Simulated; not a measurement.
# Cs, r2SCAN: a self-consistent calculation at fixed positions

Program: an electronic-structure code (development build), plane waves with its own PAW datasets. The system is an isolated atom, molecule or cluster in a periodic box.

## Input

Lengths are in Å, energies in eV and positions fractional. Keys for the starting density, mixing and convergence are left out.

```yaml
crystal:
  lattice:
    - [7.876725, 0.0, 0.0]
    - [0.0, 8.125932, 0.0]
    - [0.0, 0.0, 8.274159]
  atoms:
    - { symbol: Cs, position: [0.5, 0.5, 0.5], spin: 1.0 }
kpoints:
  mp_grid: { grid: [1, 1, 1], shift: [0.0, 0.0, 0.0] }
magnetization:
  spin_polarized: true
scf:
  occupations: { method: fermi_dirac, width: 0.0338 }
hamiltonian:
  pseudopotentials: { kind: paw }
  xc: r2scan
basis:
  ecutwfc: 500
```

## Result

- Free energy: -5685.8119 eV per cell, -5685.8119 eV per atom (its zero depends on the PAW datasets)
- Energy extrapolated to zero smearing: -5685.8099 eV per cell
- Valence electrons: 9
- k-points at the start of the run: 1
- Spin: collinear
- Total spin moment of the cell: about 1.0 μB

Electrons near each atom are the smooth valence density's integral over a sphere (radii in Å: Cs 1.40). The spheres may overlap, only waves up to 11 Å⁻¹ are summed, and the values aren't ionic charges. The spin moments are the program's own, from other spheres that don't overlap.

| Atom | Electrons | Spin moment, μB |
|---|---|---|
| Cs 1 | 6.65 | 0.58 |

Long-wave Fourier components of the smooth valence density, as its integral over the cell times exp(-iG·r), in electrons:

| h k l | d, Å | Re | Im |
|---|---|---|---|
| 0 0 1 | 8.274 | -7.32 | 0.00 |
| 0 1 0 | 8.126 | -7.25 | 0.00 |
| 1 0 0 | 7.877 | -7.14 | 0.00 |
| 0 1 1 | 5.798 | 6.24 | 0.00 |
| 0 1 -1 | 5.798 | 6.24 | 0.00 |
| 1 0 1 | 5.705 | 6.18 | 0.00 |
| 1 0 -1 | 5.705 | 6.18 | 0.00 |
| 1 1 0 | 5.656 | 6.14 | 0.00 |
| 1 -1 0 | 5.656 | 6.14 | 0.00 |
| 1 1 1 | 4.669 | -5.38 | 0.00 |
| 1 1 -1 | 4.669 | -5.38 | 0.00 |
| 1 -1 1 | 4.669 | -5.38 | 0.00 |
| 1 -1 -1 | 4.669 | -5.38 | 0.00 |
| 0 0 2 | 4.137 | 4.85 | 0.00 |

This state isn't known to be the ground state.
